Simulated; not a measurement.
# Au4Br4, PBE: a self-consistent calculation at fixed positions

Program: an electronic-structure code (development build), plane waves with its own PAW datasets. The cell is strained, with displaced atoms. It was generated, and needn't be a real material.

## Input

Lengths are in Å, energies in eV and positions fractional. Keys for the starting density, mixing and convergence are left out.

```yaml
crystal:
  lattice:
    - [-3.526278, 3.54409, 4.702914]
    - [3.391078, -3.453904, 4.53385]
    - [3.539542, 3.467168, -4.635264]
  atoms:
    - { symbol: Au, position: [0.997184, 0.996517, 0.000947] }
    - { symbol: Au, position: [0.011805, 0.519251, 0.017501] }
    - { symbol: Au, position: [0.508378, 0.005588, 0.508661] }
    - { symbol: Au, position: [0.014476, 0.022495, 0.519549] }
    - { symbol: Br, position: [0.423776, 0.17259, 0.24634] }
    - { symbol: Br, position: [0.173696, 0.421537, 0.731146] }
    - { symbol: Br, position: [0.560555, 0.821825, 0.742439] }
    - { symbol: Br, position: [0.830807, 0.579325, 0.255665] }
kpoints:
  mp_grid: { grid: [3, 4, 4], shift: [0.0, 0.0, 0.5] }
magnetization:
  spin_polarized: false
scf:
  occupations: { method: fermi_dirac }
  lower_state_search: "off"
hamiltonian:
  pseudopotentials: { kind: paw }
  xc: pbe
basis:
  ecutwfc: 420
```

## Result

- Free energy: -63730.3540 eV per cell, -7966.2942 eV per atom (its zero depends on the PAW datasets)
- Energy extrapolated to zero smearing: -63730.3540 eV per cell
- Valence electrons: 104
- k-points at the start of the run: 24
- Spin: not polarised

Electrons near each atom are the smooth valence density's integral over a sphere (radii in Å: Au 1.40, Br 1.40). The spheres may overlap, only waves up to 11 Å⁻¹ are summed, and the values aren't ionic charges.

| Atom | Electrons |
|---|---|
| Au 1 | 17.80 |
| Au 2 | 17.80 |
| Au 3 | 17.91 |
| Au 4 | 18.00 |
| Br 5 | 6.22 |
| Br 6 | 6.36 |
| Br 7 | 6.23 |
| Br 8 | 6.22 |

Long-wave Fourier components of the smooth valence density, as its integral over the cell times exp(-iG·r), in electrons:

| h k l | d, Å | Re | Im |
|---|---|---|---|
| 1 0 0 | 5.636 | 27.9 | -2.10 |
| 1 0 -1 | 5.621 | 27.5 | 1.10 |
| 0 1 -1 | 5.532 | -27.4 | 0.65 |
| 0 1 0 | 5.465 | 27.8 | -0.44 |
| 0 0 1 | 4.938 | -0.83 | 0.92 |
| 1 -1 0 | 4.917 | -0.37 | 0.25 |
| 1 1 -1 | 4.616 | 0.11 | 2.64 |
| 1 -1 1 | 3.505 | -14.1 | 0.00 |
| 1 -1 -1 | 3.464 | 14.3 | -4.23 |
| 2 0 -1 | 3.425 | -10.7 | 1.51 |
| 1 1 -2 | 3.384 | 10.4 | -0.30 |
| 1 1 0 | 3.360 | -10.9 | 0.86 |
| 0 2 -1 | 3.309 | 10.6 | 0.95 |
| 2 -1 0 | 2.986 | 25.9 | -1.12 |

This state isn't known to be the ground state.
